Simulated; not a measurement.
# In4Au2Eu2, PBE: a self-consistent calculation at fixed positions

Program: an electronic-structure code (development build), plane waves with its own PAW datasets. The cell matches entry 7209385 of the Crystallography Open Database, at 1.048 times its volume per atom.

## Input

Lengths are in Å, energies in eV and positions fractional. Keys for the starting density, mixing and convergence are left out.

```yaml
crystal:
  lattice:
    - [2.377071, 5.6138688, 0.0]
    - [2.377071, -5.6138688, 0.0]
    - [0.0, 0.0, -7.65273657]
  atoms:
    - { symbol: In, position: [0.36364, 0.63636, 0.94763], spin: 0.0 }
    - { symbol: In, position: [0.63636, 0.36364, 0.44763], spin: 0.0 }
    - { symbol: In, position: [0.63636, 0.36364, 0.05237], spin: 0.0 }
    - { symbol: In, position: [0.36364, 0.63636, 0.55237], spin: 0.0 }
    - { symbol: Au, position: [0.78946, 0.21054, 0.75], spin: 0.0 }
    - { symbol: Au, position: [0.21054, 0.78946, 0.25], spin: 0.0 }
    - { symbol: Eu, position: [0.07593, 0.92407, 0.75], spin: 7.0 }
    - { symbol: Eu, position: [0.92407, 0.07593, 0.25], spin: 7.0 }
kpoints:
  mp_grid: { grid: [4, 4, 3], shift: [0.5, 0.5, 0.0] }
magnetization:
  spin_polarized: true
scf:
  occupations: { method: methfessel_paxton, width: 0.0722 }
hamiltonian:
  pseudopotentials: { kind: paw }
  xc: pbe
basis:
  ecutwfc: 420
```

## Result

- Free energy: -66227.4396 eV per cell, -8278.4299 eV per atom (its zero depends on the PAW datasets)
- Energy extrapolated to zero smearing: -66227.4406 eV per cell
- Valence electrons: 124
- k-points at the start of the run: 12
- Spin: collinear
- Total spin moment of the cell: about 14.0 μB

Electrons near each atom are the smooth valence density's integral over a sphere (radii in Å: In 1.40, Au 1.40, Eu 1.40). The spheres may overlap, only waves up to 11 Å⁻¹ are summed, and the values aren't ionic charges. The spin moments are the program's own, from other spheres that don't overlap.

| Atom | Electrons | Spin moment, μB |
|---|---|---|
| In 1 | 11.47 | -0.01 |
| In 2 | 11.47 | -0.01 |
| In 3 | 11.47 | -0.01 |
| In 4 | 11.47 | -0.01 |
| Au 5 | 17.85 | -0.01 |
| Au 6 | 17.85 | -0.01 |
| Eu 7 | 14.77 | 6.80 |
| Eu 8 | 14.77 | 6.80 |

Long-wave Fourier components of the smooth valence density, as its integral over the cell times exp(-iG·r), in electrons:

| h k l | d, Å | Re | Im |
|---|---|---|---|
| 1 -1 0 | 5.614 | -18.9 | 0.00 |
| 1 -1 1 | 4.527 | -6.38 | 0.00 |
| 1 -1 -1 | 4.527 | 6.38 | 0.00 |
| 0 1 0 | 4.378 | 3.97 | 0.00 |
| 1 0 0 | 4.378 | 3.97 | 0.00 |
| 0 0 2 | 3.826 | -22.5 | 0.00 |
| 0 1 1 | 3.800 | 7.65 | 0.00 |
| 0 1 -1 | 3.800 | -7.65 | 0.00 |
| 1 0 1 | 3.800 | -7.65 | 0.00 |
| 1 0 -1 | 3.800 | 7.65 | 0.00 |
| 1 -1 2 | 3.162 | 6.27 | 0.00 |
| 1 -1 -2 | 3.162 | 6.27 | 0.00 |
| 1 -2 0 | 2.941 | 12.0 | 0.00 |
| 2 -1 0 | 2.941 | 12.0 | 0.00 |

This state isn't known to be the ground state.
